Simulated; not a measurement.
# La2F2, PBE with spin-orbit coupling: a self-consistent calculation at fixed positions

Program: an electronic-structure code (development build), plane waves with its own PAW datasets. The cell is a known structure type with other elements put in, then strained and with its atoms displaced. It was generated, and needn't be a real material.

## Input

Lengths are in Å, energies in eV and positions fractional. Keys for the starting density, mixing and convergence are left out.

```yaml
crystal:
  lattice:
    - [3.771492, -0.000471, 0.019109]
    - [-1.886153, 3.229887, -0.011497]
    - [-1.843036, 1.071757, 8.495326]
  atoms:
    - { symbol: La, position: [0.211331, 0.746022, 0.674849] }
    - { symbol: La, position: [0.78932, 0.243407, 0.347319] }
    - { symbol: F, position: [0.362685, 0.591102, 0.156045] }
    - { symbol: F, position: [0.600553, 0.364342, 0.846041] }
kpoints:
  mp_grid: { grid: [6, 6, 2], shift: [0.0, 0.0, 0.5] }
magnetization:
  noncollinear: true
  spin_orbit: true
scf:
  occupations: { method: fermi_dirac, width: 0.0375 }
hamiltonian:
  pseudopotentials: { kind: paw_fr }
  xc: pbe
basis:
  ecutwfc: 420
```

## Result

- Free energy: -14130.9513 eV per cell, -3532.7378 eV per atom (its zero depends on the PAW datasets)
- Energy extrapolated to zero smearing: -14130.9373 eV per cell
- Valence electrons: 36
- k-points at the start of the run: 36
- Spin: spinor wavefunctions, with every site's spin moment under 0.01 μB

Electrons near each atom are the smooth valence density's integral over a sphere (radii in Å: La 1.40, F 0.96). The spheres may overlap, only waves up to 11 Å⁻¹ are summed, and the values aren't ionic charges.

| Atom | Electrons |
|---|---|
| La 1 | 8.23 |
| La 2 | 8.21 |
| F 3 | 6.63 |
| F 4 | 6.65 |

Long-wave Fourier components of the smooth valence density, as its integral over the cell times exp(-iG·r), in electrons:

| h k l | d, Å | Re | Im |
|---|---|---|---|
| 0 0 1 | 8.505 | -2.09 | 0.62 |
| 0 0 2 | 4.253 | -10.0 | 0.80 |
| 1 0 0 | 3.234 | -6.19 | -0.99 |
| 1 -1 -1 | 3.227 | -6.19 | 0.26 |
| 0 1 0 | 3.205 | -8.48 | -1.18 |
| 1 -1 0 | 3.163 | -7.04 | 0.26 |
| 1 0 -1 | 3.149 | -6.46 | -0.34 |
| 0 1 1 | 3.130 | -6.01 | 0.43 |
| 1 0 1 | 2.910 | -5.16 | -1.53 |
| 1 -1 -2 | 2.890 | -5.36 | 0.64 |
| 0 1 -1 | 2.883 | -4.03 | -0.90 |
| 0 0 3 | 2.835 | -3.17 | -1.35 |
| 1 -1 1 | 2.757 | 14.0 | -0.80 |
| 1 0 -2 | 2.735 | 14.2 | 1.90 |

A later search on this cell and these settings reached a state 43 meV per atom lower, so the state above isn't the ground state.
